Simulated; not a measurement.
# GeH4, PBE: a self-consistent calculation at fixed positions

Program: an electronic-structure code (development build), plane waves with its own PAW datasets. The system is an isolated atom, molecule or cluster in a periodic box.

## Input

Lengths are in Å, energies in eV and positions fractional. Keys for the starting density, mixing and convergence are left out.

```yaml
crystal:
  lattice:
    - [11.768988, 0.0, 0.0]
    - [0.0, 11.759477, 0.0]
    - [0.0, 0.0, 11.302626]
  atoms:
    - { symbol: Ge, position: [0.497332835, 0.491042065, 0.508055372] }
    - { symbol: H, position: [0.60438381, 0.47819541, 0.568054807] }
    - { symbol: H, position: [0.489426961, 0.395936177, 0.411939869] }
    - { symbol: H, position: [0.509741326, 0.604063823, 0.442111628] }
    - { symbol: H, position: [0.39561619, 0.484131994, 0.588060131] }
kpoints:
  mp_grid: { grid: [1, 1, 1], shift: [0.0, 0.0, 0.0] }
magnetization:
  spin_polarized: false
scf:
  occupations: { method: gaussian, width: 0.0324 }
  lower_state_search: "off"
hamiltonian:
  pseudopotentials: { kind: paw }
  xc: pbe
basis:
  ecutwfc: 420
```

## Result

- Free energy: -4357.7859 eV per cell, -871.5572 eV per atom (its zero depends on the PAW datasets)
- Energy extrapolated to zero smearing: -4357.7859 eV per cell
- Valence electrons: 18
- k-points at the start of the run: 1
- Spin: not polarised

Electrons near each atom are the smooth valence density's integral over a sphere (radii in Å: Ge 1.40, H 0.66). The spheres may overlap, only waves up to 11 Å⁻¹ are summed, and the values aren't ionic charges.

| Atom | Electrons |
|---|---|
| Ge 1 | 13.68 |
| H 2 | 0.75 |
| H 3 | 0.67 |
| H 4 | 0.69 |
| H 5 | 0.70 |

Long-wave Fourier components of the smooth valence density, as its integral over the cell times exp(-iG·r), in electrons:

| h k l | d, Å | Re | Im |
|---|---|---|---|
| 1 0 0 | 11.769 | -17.0 | -0.23 |
| 0 1 0 | 11.759 | -17.0 | -1.00 |
| 0 0 1 | 11.303 | -17.0 | 0.72 |
| 1 1 0 | 8.319 | 16.1 | 1.14 |
| 1 -1 0 | 8.319 | 16.2 | -0.70 |
| 1 0 1 | 8.152 | 16.2 | -0.33 |
| 1 0 -1 | 8.152 | 16.1 | 0.69 |
| 0 1 1 | 8.149 | 16.1 | 0.02 |
| 0 1 -1 | 8.149 | 16.0 | 1.76 |
| 1 1 1 | 6.700 | -15.3 | -0.29 |
| 1 1 -1 | 6.700 | -15.2 | -1.70 |
| 1 -1 1 | 6.700 | -15.4 | 1.28 |
| 1 -1 -1 | 6.700 | -15.3 | 0.02 |
| 2 0 0 | 5.885 | 14.7 | 0.42 |

This state isn't known to be the ground state.
